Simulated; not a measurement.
# Tb4Se3N2, PBE +U: a self-consistent calculation at fixed positions

Program: an electronic-structure code (development build), plane waves with its own PAW datasets. The cell is disordered. It was generated, and needn't be a real material.

## Input

Lengths are in Å, energies in eV and positions fractional. Keys for the starting density, mixing and convergence are left out.

```yaml
crystal:
  lattice:
    - [4.569225, 0.474829, 0.958692]
    - [0.130614, 6.819389, 0.462116]
    - [-0.202172, 0.642683, 6.706576]
  atoms:
    - { symbol: Tb, position: [0.604895, 0.049649, 0.952315], spin: 6.0 }
    - { symbol: Tb, position: [0.106682, 0.498751, 0.449018], spin: 6.0 }
    - { symbol: Se, position: [0.976678, 0.810419, 0.696433] }
    - { symbol: "N", position: [0.477725, 0.20137, 0.582437] }
    - { symbol: "N", position: [0.035201, 0.978342, 0.167991] }
    - { symbol: Se, position: [0.97338, 0.109659, 0.447995] }
    - { symbol: Se, position: [0.667122, 0.534675, 0.185668] }
    - { symbol: Tb, position: [0.532765, 0.856165, 0.440424], spin: 6.0 }
    - { symbol: Tb, position: [0.23985, 0.489213, 0.93916], spin: 6.0 }
kpoints:
  mp_grid: { grid: [4, 3, 3], shift: [0.5, 0.0, 0.5] }
magnetization:
  spin_polarized: true
scf:
  occupations: { method: fermi_dirac }
hamiltonian:
  pseudopotentials: { kind: paw }
  xc: pbe
  hubbard: { projectors: atomic, sites: [{ species: Tb, l: f, u_eff: 6.87 }] }
basis:
  ecutwfc: 420
```

## Result

- Free energy: -56950.5837 eV per cell, -6327.8426 eV per atom (its zero depends on the PAW datasets)
- Energy extrapolated to zero smearing: -56950.5031 eV per cell
- Valence electrons: 134
- k-points at the start of the run: 18
- Spin: collinear
- Total spin moment of the cell: about 26.3 μB

Electrons near each atom are the smooth valence density's integral over a sphere (radii in Å: Tb 1.40, Se 1.40, N 1.02). The spheres may overlap, only waves up to 11 Å⁻¹ are summed, and the values aren't ionic charges. The spin moments are the program's own, from other spheres that don't overlap.

| Atom | Electrons | Spin moment, μB |
|---|---|---|
| Tb 1 | 16.60 | 6.16 |
| Tb 2 | 16.75 | 6.16 |
| Se 3 | 15.32 | -0.05 |
| N 4 | 4.47 | -0.07 |
| N 5 | 4.49 | -0.09 |
| Se 6 | 15.11 | -0.05 |
| Se 7 | 15.12 | -0.05 |
| Tb 8 | 16.76 | 6.15 |
| Tb 9 | 16.71 | 6.34 |

Long-wave Fourier components of the smooth valence density, as its integral over the cell times exp(-iG·r), in electrons:

| h k l | d, Å | Re | Im |
|---|---|---|---|
| 0 1 0 | 6.708 | 1.27 | 10.4 |
| 0 0 1 | 6.559 | -14.7 | -6.29 |
| 0 1 1 | 5.060 | -13.8 | 3.27 |
| 1 0 0 | 4.587 | 6.05 | 2.35 |
| 0 1 -1 | 4.391 | -6.86 | -16.9 |
| 1 0 1 | 4.091 | -10.6 | 9.55 |
| 1 1 0 | 3.990 | -11.1 | 22.0 |
| 1 1 1 | 3.817 | -30.6 | 12.7 |
| 1 -1 0 | 3.611 | -2.85 | 21.5 |
| 1 0 -1 | 3.496 | -27.8 | -3.97 |
| 0 2 0 | 3.354 | 36.7 | -2.66 |
| 0 0 2 | 3.280 | 29.8 | 16.1 |
| 1 -1 1 | 3.239 | 5.24 | -13.7 |
| 0 2 1 | 3.173 | 12.9 | -25.7 |

This state isn't known to be the ground state. An open f shell has many self-consistent states, and a run often ends in a higher one.
